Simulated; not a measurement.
# Sb2HoTi2, r2SCAN: a self-consistent calculation at fixed positions

Program: an electronic-structure code (development build), plane waves with its own PAW datasets. The cell is a known structure type with other elements put in, at an estimated volume. It was generated, and needn't be a real material.

## Input

Lengths are in Å, energies in eV and positions fractional. Keys for the starting density, mixing and convergence are left out.

```yaml
crystal:
  lattice:
    - [4.66092192, 0.0, 0.0]
    - [-2.33046096, 4.03647847, 0.0]
    - [0.0, 0.0, 7.55771039]
  atoms:
    - { symbol: Sb, position: [0.6667, 0.3333, 0.24529] }
    - { symbol: Sb, position: [0.3333, 0.6667, 0.75471] }
    - { symbol: Ho, position: [0.0, 0.0, 0.0] }
    - { symbol: Ti, position: [0.6667, 0.3333, 0.6317] }
    - { symbol: Ti, position: [0.3333, 0.6667, 0.3683] }
kpoints:
  mp_grid: { grid: [5, 5, 3], shift: [0.0, 0.0, 0.0] }
magnetization:
  spin_polarized: true
scf:
  occupations: { method: fermi_dirac }
hamiltonian:
  pseudopotentials: { kind: paw }
  xc: r2scan
basis:
  ecutwfc: 500
```

## Result

- Free energy: -29342.0071 eV per cell, -5868.4014 eV per atom (its zero depends on the PAW datasets)
- Energy extrapolated to zero smearing: -29341.9230 eV per cell
- Valence electrons: 75
- k-points at the start of the run: 38 (the crystal's symmetry wasn't imposed)
- Spin: collinear
- Total spin moment of the cell: about 3.5 μB

Electrons near each atom are the smooth valence density's integral over a sphere (radii in Å: Sb 1.40, Ho 1.40, Ti 1.40). The spheres may overlap, only waves up to 11 Å⁻¹ are summed, and the values aren't ionic charges. The spin moments are the program's own, from other spheres that don't overlap.

| Atom | Electrons | Spin moment, μB |
|---|---|---|
| Sb 1 | 13.31 | 0.02 |
| Sb 2 | 13.31 | -0.04 |
| Ho 3 | 18.72 | 3.56 |
| Ti 4 | 10.63 | 1.26 |
| Ti 5 | 10.63 | -1.27 |

Long-wave Fourier components of the smooth valence density, as its integral over the cell times exp(-iG·r), in electrons:

| h k l | d, Å | Re | Im |
|---|---|---|---|
| 0 0 1 | 7.558 | 5.22 | 0.00 |
| 0 1 0 | 4.037 | -3.92 | 0.00 |
| 1 0 0 | 4.037 | -3.92 | 0.00 |
| 1 -1 0 | 4.037 | -3.94 | 0.00 |
| 0 0 2 | 3.779 | -7.10 | 0.00 |
| 0 1 1 | 3.561 | 13.0 | 0.00 |
| 0 1 -1 | 3.561 | 27.4 | 0.00 |
| 1 0 1 | 3.561 | 27.3 | 0.00 |
| 1 0 -1 | 3.561 | 13.0 | 0.00 |
| 1 -1 1 | 3.561 | 13.0 | 0.00 |
| 1 -1 -1 | 3.561 | 27.4 | 0.00 |
| 0 1 2 | 2.759 | 8.97 | 0.00 |
| 0 1 -2 | 2.759 | 34.0 | 0.00 |
| 1 0 2 | 2.759 | 34.0 | 0.00 |

This state isn't known to be the ground state. An open f shell has many self-consistent states, and a run often ends in a higher one.
